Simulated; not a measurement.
# EuMo3B, PBE: a self-consistent calculation at fixed positions

Program: an electronic-structure code (development build), plane waves with its own PAW datasets. The cell is a known structure type with other elements put in, at an estimated volume. It was generated, and needn't be a real material.

## Input

Lengths are in Å, energies in eV and positions fractional. Keys for the starting density, mixing and convergence are left out.

```yaml
crystal:
  lattice:
    - [4.192375, 0.0, 0.0]
    - [0.0, 4.192375, 0.0]
    - [0.0, 0.0, 4.192375]
  atoms:
    - { symbol: Eu, position: [0.0, 0.0, 0.0] }
    - { symbol: Mo, position: [0.0, 0.5, 0.5] }
    - { symbol: Mo, position: [0.5, 0.0, 0.5] }
    - { symbol: Mo, position: [0.5, 0.5, 0.0] }
    - { symbol: B, position: [0.5, 0.5, 0.5] }
kpoints:
  mp_grid: { grid: [4, 4, 4], shift: [0.0, 0.0, 0.0] }
magnetization:
  spin_polarized: false
scf:
  occupations: { method: gaussian, width: 0.0123 }
  lower_state_search: "off"
hamiltonian:
  pseudopotentials: { kind: paw }
  xc: pbe
basis:
  ecutwfc: 420
```

## Result

- Free energy: -23782.0643 eV per cell, -4756.4129 eV per atom (its zero depends on the PAW datasets)
- Energy extrapolated to zero smearing: -23782.0637 eV per cell
- Valence electrons: 62
- k-points at the start of the run: 10
- Spin: not polarised

Electrons near each atom are the smooth valence density's integral over a sphere (radii in Å: Eu 1.40, Mo 1.40, B 1.15). The spheres may overlap, only waves up to 11 Å⁻¹ are summed, and the values aren't ionic charges.

| Atom | Electrons |
|---|---|
| Eu 1 | 15.19 |
| Mo 2 | 12.99 |
| Mo 3 | 12.99 |
| Mo 4 | 12.99 |
| B 5 | 3.80 |

Long-wave Fourier components of the smooth valence density, as its integral over the cell times exp(-iG·r), in electrons:

| h k l | d, Å | Re | Im |
|---|---|---|---|
| 0 0 1 | 4.192 | 0.11 | 0.00 |
| 0 1 0 | 4.192 | 0.11 | 0.00 |
| 1 0 0 | 4.192 | 0.11 | 0.00 |
| 0 1 1 | 2.965 | 3.34 | 0.00 |
| 0 1 -1 | 2.965 | 3.34 | 0.00 |
| 1 0 1 | 2.965 | 3.34 | 0.00 |
| 1 0 -1 | 2.965 | 3.34 | 0.00 |
| 1 1 0 | 2.965 | 3.34 | 0.00 |
| 1 -1 0 | 2.965 | 3.34 | 0.00 |
| 1 1 1 | 2.421 | 24.3 | 0.00 |
| 1 1 -1 | 2.421 | 24.3 | 0.00 |
| 1 -1 1 | 2.421 | 24.3 | 0.00 |
| 1 -1 -1 | 2.421 | 24.3 | 0.00 |
| 0 0 2 | 2.096 | 21.0 | 0.00 |

This state isn't known to be the ground state.
